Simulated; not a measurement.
# SeCr, PBE: a self-consistent calculation at fixed positions

Program: an electronic-structure code (development build), plane waves with its own PAW datasets. The cell is a known structure type with other elements put in, at an estimated volume. It was generated, and needn't be a real material.

## Input

Lengths are in Å, energies in eV and positions fractional. Keys for the starting density, mixing and convergence are left out.

```yaml
crystal:
  lattice:
    - [3.205294, 0.0, 0.0]
    - [0.0, 3.205294, 0.0]
    - [0.0, 0.0, 3.205294]
  atoms:
    - { symbol: Se, position: [0.5, 0.5, 0.5] }
    - { symbol: Cr, position: [0.0, 0.0, 0.0] }
kpoints:
  mp_grid: { grid: [6, 6, 6], shift: [0.5, 0.5, 0.5] }
magnetization:
  spin_polarized: false
scf:
  occupations: { method: fermi_dirac, width: 0.0795 }
  lower_state_search: "off"
hamiltonian:
  pseudopotentials: { kind: paw }
  xc: pbe
basis:
  ecutwfc: 420
```

## Result

- Free energy: -8846.0321 eV per cell, -4423.0160 eV per atom (its zero depends on the PAW datasets)
- Energy extrapolated to zero smearing: -8845.9919 eV per cell
- Valence electrons: 30
- k-points at the start of the run: 10
- Spin: not polarised

Electrons near each atom are the smooth valence density's integral over a sphere (radii in Å: Se 1.40, Cr 1.40). The spheres may overlap, only waves up to 11 Å⁻¹ are summed, and the values aren't ionic charges.

| Atom | Electrons |
|---|---|
| Se 1 | 15.06 |
| Cr 2 | 13.09 |

Long-wave Fourier components of the smooth valence density, as the integral over the cell of the density times exp(-iG·r), in electrons:

| h k l | d, Å | Re | Im |
|---|---|---|---|
| 0 0 1 | 3.205 | -1.54 | 0.00 |
| 0 1 0 | 3.205 | -1.54 | 0.00 |
| 1 0 0 | 3.205 | -1.54 | 0.00 |
| 0 1 1 | 2.267 | 16.2 | 0.00 |
| 0 1 -1 | 2.267 | 16.2 | 0.00 |
| 1 0 1 | 2.267 | 16.2 | 0.00 |
| 1 0 -1 | 2.267 | 16.2 | 0.00 |
| 1 1 0 | 2.267 | 16.2 | 0.00 |
| 1 -1 0 | 2.267 | 16.2 | 0.00 |
| 1 1 1 | 1.851 | -1.12 | 0.00 |
| 1 1 -1 | 1.851 | -1.12 | 0.00 |
| 1 -1 1 | 1.851 | -1.12 | 0.00 |
| 1 -1 -1 | 1.851 | -1.12 | 0.00 |
| 0 0 2 | 1.603 | 11.1 | 0.00 |

This state isn't known to be the ground state. Spin polarisation was switched off, and a magnetic state may lie much lower.
